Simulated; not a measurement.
# Al4Hg2S8, PBE: a self-consistent calculation at fixed positions

Program: an electronic-structure code (development build), plane waves with its own PAW datasets. The cell is strained, with displaced atoms. It was generated, and needn't be a real material.

## Input

Lengths are in Å, energies in eV and positions fractional. Keys for the starting density, mixing and convergence are left out.

```yaml
crystal:
  lattice:
    - [-2.790823, 2.783149, 5.194064]
    - [5.547782, 0.025894, -0.031964]
    - [2.84261, 8.412245, -5.199954]
  atoms:
    - { symbol: Al, position: [0.253969, 0.505105, 0.251372] }
    - { symbol: Al, position: [0.74662, 0.516299, 0.749801] }
    - { symbol: Hg, position: [0.982716, 0.976113, 0.998778] }
    - { symbol: Hg, position: [0.509347, 0.01644, 0.482234] }
    - { symbol: Al, position: [0.125817, 0.266912, 0.624525] }
    - { symbol: Al, position: [0.639578, 0.259357, 0.107431] }
    - { symbol: S, position: [0.318802, 0.413478, 0.051804] }
    - { symbol: S, position: [0.840629, 0.430157, 0.558614] }
    - { symbol: S, position: [0.166472, 0.116592, 0.443221] }
    - { symbol: S, position: [0.624195, 0.093561, 0.92755] }
    - { symbol: S, position: [0.074578, 0.854832, 0.808176] }
    - { symbol: S, position: [0.57783, 0.859171, 0.294582] }
    - { symbol: S, position: [0.43474, 0.60797, 0.702968] }
    - { symbol: S, position: [0.937482, 0.61607, 0.195278] }
kpoints:
  mp_grid: { grid: [3, 4, 2], shift: [0.5, 0.5, 0.5] }
magnetization:
  spin_polarized: false
scf:
  occupations: { method: fermi_dirac }
  lower_state_search: "off"
hamiltonian:
  pseudopotentials: { kind: paw }
  xc: pbe
basis:
  ecutwfc: 420
```

## Result

- Free energy: -37003.9002 eV per cell, -2643.1357 eV per atom (its zero depends on the PAW datasets)
- Energy extrapolated to zero smearing: -37003.9002 eV per cell
- Valence electrons: 100
- k-points at the start of the run: 12
- Spin: not polarised

Electrons near each atom are the smooth valence density's integral over a sphere (radii in Å: Al 1.40, Hg 1.40, S 1.32). The spheres may overlap, only waves up to 11 Å⁻¹ are summed, and the values aren't ionic charges.

| Atom | Electrons |
|---|---|
| Al 1 | 2.21 |
| Al 2 | 2.27 |
| Hg 3 | 18.68 |
| Hg 4 | 18.60 |
| Al 5 | 2.19 |
| Al 6 | 2.13 |
| S 7 | 5.29 |
| S 8 | 5.35 |
| S 9 | 5.37 |
| S 10 | 5.34 |
| S 11 | 5.38 |
| S 12 | 5.38 |
| S 13 | 5.40 |
| S 14 | 5.45 |

Long-wave Fourier components of the smooth valence density, as its integral over the cell times exp(-iG·r), in electrons:

| h k l | d, Å | Re | Im |
|---|---|---|---|
| 0 0 1 | 9.853 | 0.85 | -1.09 |
| 1 0 0 | 5.875 | -0.42 | 1.88 |
| 1 0 -1 | 5.179 | 27.3 | -0.98 |
| 0 0 2 | 4.926 | 28.6 | 1.77 |
| 1 0 1 | 4.923 | 27.7 | 3.56 |
| 1 -1 -1 | 4.914 | 26.7 | -3.09 |
| 0 1 0 | 4.867 | 27.2 | 1.15 |
| 0 1 1 | 4.838 | 0.46 | 2.76 |
| 1 -1 0 | 4.827 | -0.04 | -1.73 |
| 1 -1 -2 | 4.065 | -0.07 | 0.98 |
| 0 1 -1 | 4.006 | 0.52 | 5.98 |
| 0 1 2 | 3.959 | 29.8 | 4.28 |
| 1 -1 1 | 3.922 | 29.4 | 2.48 |
| 1 0 -2 | 3.887 | 0.59 | 5.48 |

This state isn't known to be the ground state.
